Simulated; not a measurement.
# LiRhF6, a composed functional: a self-consistent calculation at fixed positions

Program: an electronic-structure code (development build), plane waves with its own PAW datasets. The cell matches entry 1531406 of the Crystallography Open Database, at 1.045 times its volume per atom.

## Input

Lengths are in Å, energies in eV and positions fractional. Keys for the starting density, mixing and convergence are left out.

```yaml
crystal:
  lattice:
    - [2.547537, 4.41246, 0.0]
    - [-2.547537, 4.41246, 0.0]
    - [0.0, -2.94164, 4.587026]
  atoms:
    - { symbol: Li, position: [0.5, 0.5, 0.5] }
    - { symbol: Rh, position: [0.0, 0.0, 0.0] }
    - { symbol: F, position: [0.2352, 0.8902, 0.7615] }
    - { symbol: F, position: [0.6361, 0.2352, 0.7615] }
    - { symbol: F, position: [0.8902, 0.6361, 0.7615] }
    - { symbol: F, position: [0.7648, 0.1098, 0.2385] }
    - { symbol: F, position: [0.3639, 0.7648, 0.2385] }
    - { symbol: F, position: [0.1098, 0.3639, 0.2385] }
kpoints:
  mp_grid: { grid: [3, 3, 2], shift: [0, 0, 0] }
magnetization:
  spin_polarized: false
scf:
  occupations: { method: fermi_dirac }
hamiltonian:
  pseudopotentials: { kind: paw }
  xc:
    exchange: pbe
    correlation: pbe
    exx: { coeff: 0.338, omega: 0.172 }
basis:
  ecutwfc: 420
```

## Result

The hybrid ran on the mesh above. Its free energy and density were then corrected to a 4×4×4 mesh, by adding the change that a PBE run showed between the two meshes.

- Free energy: -11455.0748 eV per cell, -1431.8843 eV per atom (its zero depends on the PAW datasets)
- Valence electrons: 62
- k-points at the start of the run: 10
- Spin: not polarised

Electrons near each atom are the smooth valence density's integral over a sphere (radii in Å: Li 1.40, Rh 1.40, F 0.96). The spheres may overlap, only waves up to 11 Å⁻¹ are summed, and the values aren't ionic charges.

| Atom | Electrons |
|---|---|
| Li 1 | 3.08 |
| Rh 2 | 17.10 |
| F 3 | 6.72 |
| F 4 | 6.72 |
| F 5 | 6.72 |
| F 6 | 6.72 |
| F 7 | 6.72 |
| F 8 | 6.72 |

Long-wave Fourier components of the smooth valence density, as its integral over the cell times exp(-iG·r), in electrons:

| h k l | d, Å | Re | Im |
|---|---|---|---|
| 0 0 1 | 4.587 | 13.7 | 0.00 |
| 0 1 0 | 4.202 | 13.1 | 0.00 |
| 1 1 -1 | 4.202 | 13.1 | 0.00 |
| 1 0 0 | 4.202 | 13.1 | 0.00 |
| 0 1 -1 | 3.714 | 18.6 | 0.00 |
| 1 1 0 | 3.714 | 18.7 | 0.00 |
| 1 0 -1 | 3.714 | 18.6 | 0.00 |
| 0 1 1 | 2.713 | 7.29 | 0.00 |
| 1 0 1 | 2.713 | 7.29 | 0.00 |
| 1 1 -2 | 2.713 | 7.29 | 0.00 |
| 1 2 -1 | 2.547 | -3.31 | 0.00 |
| 1 -1 0 | 2.547 | -3.31 | 0.00 |
| 2 1 -1 | 2.547 | -3.31 | 0.00 |
| 0 1 -2 | 2.335 | 5.18 | 0.00 |

This state isn't known to be the ground state.
